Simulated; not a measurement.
# In2Fe2O6, a composed functional: a self-consistent calculation at fixed positions

Program: an electronic-structure code (development build), plane waves with its own PAW datasets. The cell is a slab in vacuum. It was generated, and needn't be a real material.

## Input

Lengths are in Å, energies in eV and positions fractional. Keys for the starting density, mixing and convergence are left out.

```yaml
crystal:
  lattice:
    - [3.337246, 0.0, 0.0]
    - [0.031754, 11.976723, 0.0]
    - [0.0, 0.0, 18.96821353]
  atoms:
    - { symbol: In, position: [0.75463, 0.999912, 0.50129985] }
    - { symbol: In, position: [0.734039, 0.494788, 0.50161731] }
    - { symbol: Fe, position: [0.244178, 0.249743, 0.44922839], spin: 4.0 }
    - { symbol: Fe, position: [0.244429, 0.747726, 0.54950259], spin: 4.0 }
    - { symbol: O, position: [0.248956, 0.08497, 0.45007632] }
    - { symbol: O, position: [0.241724, 0.58263, 0.55042783] }
    - { symbol: O, position: [0.237621, 0.415092, 0.44811811] }
    - { symbol: O, position: [0.250406, 0.91193, 0.55188189] }
    - { symbol: O, position: [0.754036, 0.247254, 0.50198741] }
    - { symbol: O, position: [0.7363, 0.747754, 0.49910478] }
kpoints:
  mp_grid: { grid: [5, 2, 1], shift: [0.5, 0.0, 0.0] }
magnetization:
  spin_polarized: true
scf:
  occupations: { method: fermi_dirac, width: 0.0312 }
hamiltonian:
  pseudopotentials: { kind: paw }
  xc: { exchange: b88, correlation: pbe }
efield:
  axis: 3
  dipole_correction: true
  amplitude: -0.083
basis:
  ecutwfc: 420
```

## Result

- Free energy: -23615.8193 eV per cell, -2361.5819 eV per atom (its zero depends on the PAW datasets)
- Energy extrapolated to zero smearing: -23615.8095 eV per cell
- Valence electrons: 94
- k-points at the start of the run: 6
- Spin: collinear
- Total spin moment of the cell: about 6.3 μB

Electrons near each atom are the smooth valence density's integral over a sphere (radii in Å: In 1.40, Fe 1.40, O 0.95). The spheres may overlap, only waves up to 11 Å⁻¹ are summed, and the values aren't ionic charges. The spin moments are the program's own, from other spheres that don't overlap.

| Atom | Electrons | Spin moment, μB |
|---|---|---|
| In 1 | 11.35 | 0.01 |
| In 2 | 11.38 | 0.01 |
| Fe 3 | 15.75 | 2.54 |
| Fe 4 | 15.83 | 2.53 |
| O 5 | 5.59 | 0.03 |
| O 6 | 5.59 | 0.04 |
| O 7 | 5.59 | 0.03 |
| O 8 | 5.59 | 0.04 |
| O 9 | 5.54 | 0.08 |
| O 10 | 5.55 | 0.10 |

Long-wave Fourier components of the smooth valence density, as its integral over the cell times exp(-iG·r), in electrons:

| h k l | d, Å | Re | Im |
|---|---|---|---|
| 0 0 1 | 18.968 | -90.1 | 0.19 |
| 0 1 0 | 11.977 | -0.28 | -0.36 |
| 0 1 1 | 10.127 | -12.9 | 0.30 |
| 0 1 -1 | 10.127 | 13.4 | 0.34 |
| 0 0 2 | 9.484 | 79.3 | -0.38 |
| 0 1 2 | 7.435 | 24.1 | -0.17 |
| 0 1 -2 | 7.435 | -24.5 | -0.29 |
| 0 0 3 | 6.323 | -63.5 | 0.57 |
| 0 2 0 | 5.988 | -7.39 | 0.09 |
| 0 2 1 | 5.710 | 6.69 | 0.19 |
| 0 2 -1 | 5.710 | 6.58 | -0.31 |
| 0 1 3 | 5.591 | -31.8 | -0.04 |
| 0 1 -3 | 5.591 | 32.0 | 0.24 |
| 0 2 2 | 5.064 | -4.59 | -0.46 |

This state isn't known to be the ground state.
